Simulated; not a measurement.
# Cr2P2O8, r2SCAN: a self-consistent calculation at fixed positions

Program: an electronic-structure code (development build), plane waves with its own PAW datasets. The cell is a known structure type with other elements put in, at an estimated volume. It was generated, and needn't be a real material.

## Input

Lengths are in Å, energies in eV and positions fractional. Keys for the starting density, mixing and convergence are left out.

```yaml
crystal:
  lattice:
    - [0.0, 0.0, 6.45139422]
    - [-4.76081876, 4.76081876, 0.0]
    - [2.38040938, 2.38040938, -3.22569711]
  atoms:
    - { symbol: Cr, position: [0.0, 0.0, 0.0] }
    - { symbol: Cr, position: [0.5, 0.5, 0.0] }
    - { symbol: P, position: [0.0, 0.25, 0.5] }
    - { symbol: P, position: [0.5, 0.75, 0.5] }
    - { symbol: O, position: [0.3695, 0.0195, 0.503] }
    - { symbol: O, position: [0.8695, 0.5195, 0.503] }
    - { symbol: O, position: [0.4015, 0.2485, 0.039] }
    - { symbol: O, position: [0.9015, 0.7485, 0.039] }
    - { symbol: O, position: [0.3665, 0.4805, 0.497] }
    - { symbol: O, position: [0.8665, 0.9805, 0.497] }
    - { symbol: O, position: [0.3625, 0.7515, 0.961] }
    - { symbol: O, position: [0.8625, 0.2515, 0.961] }
kpoints:
  mp_grid: { grid: [4, 3, 5], shift: [0.5, 0.0, 0.5] }
magnetization:
  spin_polarized: true
scf:
  occupations: { method: fermi_dirac }
hamiltonian:
  pseudopotentials: { kind: paw }
  xc: r2scan
basis:
  ecutwfc: 500
```

## Result

- Free energy: -12821.4365 eV per cell, -1068.4530 eV per atom (its zero depends on the PAW datasets)
- Energy extrapolated to zero smearing: -12821.4189 eV per cell
- Valence electrons: 86
- k-points at the start of the run: 30 (the crystal's symmetry wasn't imposed)
- Spin: collinear
- Total spin moment of the cell: about 2.1 μB

Electrons near each atom are the smooth valence density's integral over a sphere (radii in Å: Cr 1.40, P 1.39, O 0.95). The spheres may overlap, only waves up to 11 Å⁻¹ are summed, and the values aren't ionic charges. The spin moments are the program's own, from other spheres that don't overlap.

| Atom | Electrons | Spin moment, μB |
|---|---|---|
| Cr 1 | 14.31 | 1.63 |
| Cr 2 | 14.31 | 1.63 |
| P 3 | 4.46 | -0.06 |
| P 4 | 4.46 | -0.06 |
| O 5 | 5.55 | -0.21 |
| O 6 | 5.55 | -0.21 |
| O 7 | 5.55 | -0.21 |
| O 8 | 5.55 | -0.21 |
| O 9 | 5.55 | -0.21 |
| O 10 | 5.55 | -0.21 |
| O 11 | 5.55 | -0.21 |
| O 12 | 5.55 | -0.21 |

Long-wave Fourier components of the smooth valence density, as its integral over the cell times exp(-iG·r), in electrons:

| h k l | d, Å | Re | Im |
|---|---|---|---|
| 1 1 0 | 3.831 | 20.6 | -1.22 |
| 1 1 -1 | 3.831 | 20.6 | 1.22 |
| 1 -1 0 | 3.831 | 20.6 | 1.22 |
| 1 -1 -1 | 3.831 | 20.6 | -1.22 |
| 0 0 1 | 3.366 | 15.3 | 0.00 |
| 0 2 0 | 3.366 | 15.3 | 0.00 |
| 2 0 -1 | 3.226 | 19.0 | 0.00 |
| 0 2 1 | 2.380 | -11.4 | 0.00 |
| 0 2 -1 | 2.380 | -11.4 | 0.00 |
| 2 0 0 | 2.329 | 16.8 | 28.1 |
| 2 0 -2 | 2.329 | 16.8 | 28.1 |
| 2 2 -1 | 2.329 | 16.8 | -28.1 |
| 2 -2 -1 | 2.329 | 16.8 | -28.1 |
| 1 1 1 | 2.022 | 17.5 | 2.64 |

This state isn't known to be the ground state.
